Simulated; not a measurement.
# As2Li2O6, PBE: a self-consistent calculation at fixed positions

Program: an electronic-structure code (development build), plane waves with its own PAW datasets. The cell matches entry 1529820 of the Crystallography Open Database, at 1.038 times its volume per atom.

## Input

Lengths are in Å, energies in eV and positions fractional. Keys for the starting density, mixing and convergence are left out.

```yaml
crystal:
  lattice:
    - [2.43368, 4.215257, 0.0]
    - [-2.43368, 4.215257, 0.0]
    - [0.0, -2.810171, 4.795149]
  atoms:
    - { symbol: As, position: [0.3386, 0.3386, 0.0158] }
    - { symbol: As, position: [0.6614, 0.6614, 0.9842] }
    - { symbol: Li, position: [0.139, 0.139, 0.417] }
    - { symbol: Li, position: [0.861, 0.861, 0.583] }
    - { symbol: O, position: [0.2987, 0.5477, 0.7821] }
    - { symbol: O, position: [0.9357, 0.2987, 0.7821] }
    - { symbol: O, position: [0.5477, 0.9357, 0.7821] }
    - { symbol: O, position: [0.7013, 0.4523, 0.2179] }
    - { symbol: O, position: [0.0643, 0.7013, 0.2179] }
    - { symbol: O, position: [0.4523, 0.0643, 0.2179] }
kpoints:
  mp_grid: { grid: [5, 5, 4], shift: [0.5, 0.5, 0.5] }
magnetization:
  spin_polarized: false
scf:
  occupations: { method: fermi_dirac }
  lower_state_search: "off"
hamiltonian:
  pseudopotentials: { kind: paw }
  xc: pbe
basis:
  ecutwfc: 420
```

## Result

- Free energy: -13526.9441 eV per cell, -1352.6944 eV per atom (its zero depends on the PAW datasets)
- Energy extrapolated to zero smearing: -13526.9441 eV per cell
- Valence electrons: 72
- k-points at the start of the run: 50
- Spin: not polarised

Electrons near each atom are the smooth valence density's integral over a sphere (radii in Å: As 1.40, Li 1.40, O 0.95). The spheres may overlap, only waves up to 11 Å⁻¹ are summed, and the values aren't ionic charges.

| Atom | Electrons |
|---|---|
| As 1 | 16.02 |
| As 2 | 16.02 |
| Li 3 | 3.08 |
| Li 4 | 3.08 |
| O 5 | 5.78 |
| O 6 | 5.78 |
| O 7 | 5.78 |
| O 8 | 5.78 |
| O 9 | 5.78 |
| O 10 | 5.78 |

Long-wave Fourier components of the smooth valence density, as the integral over the cell of the density times exp(-iG·r), in electrons:

| h k l | d, Å | Re | Im |
|---|---|---|---|
| 0 0 1 | 4.795 | 26.8 | 0.00 |
| 1 1 -1 | 4.045 | -12.7 | 0.00 |
| 0 1 0 | 4.045 | -12.7 | 0.00 |
| 1 0 0 | 4.045 | -12.7 | 0.00 |
| 0 1 -1 | 3.637 | -13.5 | 0.00 |
| 1 1 0 | 3.637 | -13.5 | 0.00 |
| 1 0 -1 | 3.637 | -13.5 | 0.00 |
| 1 1 -2 | 2.736 | -12.9 | 0.00 |
| 0 1 1 | 2.736 | -12.9 | 0.00 |
| 1 0 1 | 2.736 | -12.9 | 0.00 |
| 1 2 -1 | 2.434 | 9.52 | 0.00 |
| 2 1 -1 | 2.434 | 9.52 | 0.00 |
| 1 -1 0 | 2.434 | 9.52 | 0.00 |
| 0 0 2 | 2.398 | -2.46 | 0.00 |

This state isn't known to be the ground state.
